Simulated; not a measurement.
# Lu2Na2S4, r2SCAN: a self-consistent calculation at fixed positions

Program: an electronic-structure code (development build), plane waves with its own PAW datasets. The cell is a crystal's, with a point defect. It was generated, and needn't be a real material.

## Input

Lengths are in Å, energies in eV and positions fractional. Keys for the starting density, mixing and convergence are left out.

```yaml
crystal:
  lattice:
    - [5.828141, 3.329787, -0.027896]
    - [-1.942371, 3.329195, 0.014046]
    - [-0.035834, -2.212567, 6.780217]
  atoms:
    - { symbol: Lu, position: [0.242524, 0.745313, 0.522037] }
    - { symbol: Na, position: [0.734787, 0.260661, 0.486484] }
    - { symbol: Na, position: [0.992975, 0.985901, 0.006138] }
    - { symbol: Lu, position: [0.485206, 0.506802, 0.992096] }
    - { symbol: S, position: [0.145784, 0.324593, 0.723509] }
    - { symbol: S, position: [0.620079, 0.877723, 0.777266] }
    - { symbol: S, position: [0.404571, 0.115852, 0.273755] }
    - { symbol: S, position: [0.865424, 0.65736, 0.291509] }
kpoints:
  mp_grid: { grid: [3, 5, 3], shift: [0.0, 0.0, 0.5] }
magnetization:
  spin_polarized: false
scf:
  occupations: { method: fermi_dirac }
  lower_state_search: "off"
hamiltonian:
  pseudopotentials: { kind: paw }
  xc: r2scan
basis:
  ecutwfc: 500
```

## Result

- Free energy: -36103.0469 eV per cell, -4512.8809 eV per atom (its zero depends on the PAW datasets)
- Energy extrapolated to zero smearing: -36103.0468 eV per cell
- Valence electrons: 92
- k-points at the start of the run: 23
- Spin: not polarised

Electrons near each atom are the smooth valence density's integral over a sphere (radii in Å: Lu 1.40, Na 1.40, S 1.32). The spheres may overlap, only waves up to 11 Å⁻¹ are summed, and the values aren't ionic charges.

| Atom | Electrons |
|---|---|
| Lu 1 | 22.84 |
| Na 2 | 8.49 |
| Na 3 | 8.25 |
| Lu 4 | 22.74 |
| S 5 | 5.54 |
| S 6 | 5.43 |
| S 7 | 5.40 |
| S 8 | 5.36 |

Long-wave Fourier components of the smooth valence density, as its integral over the cell times exp(-iG·r), in electrons:

| h k l | d, Å | Re | Im |
|---|---|---|---|
| 0 0 1 | 6.782 | -1.97 | 3.16 |
| 1 0 0 | 6.614 | -15.4 | -15.5 |
| 1 0 -1 | 5.199 | -20.1 | 13.4 |
| 1 0 1 | 4.377 | -9.26 | 10.6 |
| 0 1 0 | 3.714 | -11.2 | 13.2 |
| 0 1 -1 | 3.700 | -7.94 | -8.62 |
| 0 0 2 | 3.391 | 37.4 | 0.11 |
| 1 -1 0 | 3.316 | 1.19 | 0.58 |
| 2 0 0 | 3.307 | -0.01 | 0.88 |
| 1 1 -1 | 3.284 | 0.09 | -2.30 |
| 1 0 -2 | 3.251 | -1.62 | -7.96 |
| 2 0 -1 | 3.195 | 37.2 | 8.23 |
| 1 -1 1 | 3.177 | 36.9 | 4.61 |
| 1 1 0 | 3.166 | 37.1 | 3.54 |

This state isn't known to be the ground state.
